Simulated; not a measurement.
# ZnGa2Te4, a composed functional: a self-consistent calculation at fixed positions

Program: an electronic-structure code (development build), plane waves with its own PAW datasets. The cell is a crystal's, with a point defect. It was generated, and needn't be a real material.

## Input

Lengths are in Å, energies in eV and positions fractional. Keys for the starting density, mixing and convergence are left out.

```yaml
crystal:
  lattice:
    - [-0.054158, 5.841342, 0.00449]
    - [6.028476, -0.054158, 0.053457]
    - [2.935352, 2.88924, -5.888059]
  atoms:
    - { symbol: Zn, position: [0.042037, 0.982661, 0.006264] }
    - { symbol: Ga, position: [0.73925, 0.282797, 0.491669] }
    - { symbol: Ga, position: [0.555974, 0.510524, 0.97689] }
    - { symbol: Te, position: [0.433604, 0.431002, 0.720577] }
    - { symbol: Te, position: [0.606046, 0.136135, 0.261128] }
    - { symbol: Te, position: [0.860454, 0.906075, 0.708657] }
    - { symbol: Te, position: [0.141528, 0.586837, 0.269728] }
kpoints:
  mp_grid: { grid: [4, 4, 3], shift: [0.5, 0.0, 0.0] }
magnetization:
  spin_polarized: false
scf:
  occupations: { method: gaussian, width: 0.0798 }
  lower_state_search: "off"
hamiltonian:
  pseudopotentials: { kind: paw }
  xc: { exchange: rpw86, correlation: lyp }
basis:
  ecutwfc: 420
```

## Result

- Free energy: -39086.4355 eV per cell, -5583.7765 eV per atom (its zero depends on the PAW datasets)
- Energy extrapolated to zero smearing: -39086.4355 eV per cell
- Valence electrons: 102
- k-points at the start of the run: 24
- Spin: not polarised

Electrons near each atom are the smooth valence density's integral over a sphere (radii in Å: Zn 1.40, Ga 1.40, Te 1.40). The spheres may overlap, only waves up to 11 Å⁻¹ are summed, and the values aren't ionic charges.

| Atom | Electrons |
|---|---|
| Zn 1 | 11.05 |
| Ga 2 | 12.54 |
| Ga 3 | 12.39 |
| Te 4 | 14.33 |
| Te 5 | 14.24 |
| Te 6 | 14.28 |
| Te 7 | 14.26 |

Long-wave Fourier components of the smooth valence density, as its integral over the cell times exp(-iG·r), in electrons:

| h k l | d, Å | Re | Im |
|---|---|---|---|
| 0 0 1 | 5.916 | 1.91 | 0.10 |
| 0 1 0 | 5.409 | -6.80 | -10.4 |
| 0 1 1 | 5.333 | -3.70 | 11.3 |
| 1 0 0 | 5.241 | -6.84 | 15.0 |
| 1 0 1 | 5.234 | -6.51 | -14.4 |
| 1 -1 0 | 4.233 | 9.41 | -4.44 |
| 1 1 1 | 4.157 | 10.9 | 0.29 |
| 1 -1 1 | 3.461 | 23.5 | 37.6 |
| 1 -1 -1 | 3.425 | 25.4 | -45.9 |
| 1 1 0 | 3.423 | 33.5 | 32.5 |
| 1 1 2 | 3.380 | 26.5 | -43.5 |
| 0 1 -1 | 3.327 | 5.72 | 10.6 |
| 0 1 2 | 3.274 | 2.70 | -11.6 |
| 1 0 -1 | 3.271 | 5.26 | -6.27 |

This state isn't known to be the ground state.
